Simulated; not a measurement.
# C2N2Br2H10, a composed functional: a self-consistent calculation at fixed positions

Program: an electronic-structure code (development build), plane waves with its own PAW datasets. The cell is disordered. It was generated, and needn't be a real material.

## Input

Lengths are in Å, energies in eV and positions fractional. Keys for the starting density, mixing and convergence are left out.

```yaml
crystal:
  lattice:
    - [6.149478, -0.499039, -1.07969]
    - [-1.0838, 6.151474, -0.717535]
    - [-0.60843, -0.098257, 5.014189]
  atoms:
    - { symbol: C, position: [0.843515, 0.419082, 0.406882] }
    - { symbol: C, position: [0.718095, 0.625971, 0.007759] }
    - { symbol: "N", position: [0.291121, 0.040291, 0.045584] }
    - { symbol: "N", position: [0.280564, 0.459006, 0.903236] }
    - { symbol: Br, position: [0.497532, 0.186606, 0.638612] }
    - { symbol: Br, position: [0.855484, 0.881352, 0.599714] }
    - { symbol: H, position: [0.08822, 0.227126, 0.49048] }
    - { symbol: H, position: [0.056616, 0.698617, 0.313011] }
    - { symbol: H, position: [0.554856, 0.873597, 0.112674] }
    - { symbol: H, position: [0.999667, 0.017118, 0.178725] }
    - { symbol: H, position: [0.44848, 0.505022, 0.379355] }
    - { symbol: H, position: [0.426625, 0.762862, 0.514171] }
    - { symbol: H, position: [0.186303, 0.302338, 0.215871] }
    - { symbol: H, position: [0.933236, 0.308559, 0.842271] }
    - { symbol: H, position: [0.24274, 0.796614, 0.699588] }
    - { symbol: H, position: [0.272986, 0.732609, 0.163099] }
kpoints:
  mp_grid: { grid: [3, 3, 4], shift: [0.0, 0.5, 0.0] }
magnetization:
  spin_polarized: false
scf:
  occupations: { method: fermi_dirac }
  lower_state_search: "off"
hamiltonian:
  pseudopotentials: { kind: paw }
  xc: { exchange: { b88: 0.89, rpw86: 0.11 }, correlation: pbesol }
basis:
  ecutwfc: 420
```

## Result

- Free energy: -7009.7683 eV per cell, -438.1105 eV per atom (its zero depends on the PAW datasets)
- Energy extrapolated to zero smearing: -7009.6301 eV per cell
- Valence electrons: 42
- k-points at the start of the run: 19
- Spin: not polarised

Electrons near each atom are the smooth valence density's integral over a sphere (radii in Å: C 1.06, N 1.02, Br 1.40, H 0.66). The spheres may overlap, only waves up to 11 Å⁻¹ are summed, and the values aren't ionic charges.

| Atom | Electrons |
|---|---|
| C 1 | 2.87 |
| C 2 | 2.87 |
| N 3 | 4.14 |
| N 4 | 4.12 |
| Br 5 | 5.78 |
| Br 6 | 5.81 |
| H 7 | 0.43 |
| H 8 | 0.44 |
| H 9 | 0.42 |
| H 10 | 0.41 |
| H 11 | 0.41 |
| H 12 | 0.45 |
| H 13 | 0.40 |
| H 14 | 0.40 |
| H 15 | 0.41 |
| H 16 | 0.42 |

Long-wave Fourier components of the smooth valence density, as its integral over the cell times exp(-iG·r), in electrons:

| h k l | d, Å | Re | Im |
|---|---|---|---|
| 0 1 0 | 6.011 | 0.96 | -1.42 |
| 1 0 0 | 5.771 | -1.91 | -1.67 |
| 1 -1 0 | 4.881 | 3.95 | -4.55 |
| 0 0 1 | 4.750 | 0.25 | 3.43 |
| 1 0 -1 | 4.440 | -2.02 | -5.15 |
| 0 1 -1 | 4.128 | -3.78 | -0.03 |
| 1 1 0 | 3.690 | -4.19 | 1.40 |
| 1 -1 -1 | 3.628 | 3.55 | -1.36 |
| 1 1 -1 | 3.517 | 5.33 | -4.12 |
| 0 1 1 | 3.424 | -0.30 | 1.82 |
| 1 -1 1 | 3.217 | 1.49 | 1.72 |
| 1 0 1 | 3.195 | -2.23 | -8.42 |
| 1 -2 0 | 3.025 | 2.36 | -7.22 |
| 0 2 0 | 3.006 | 2.62 | 1.39 |

This state isn't known to be the ground state.
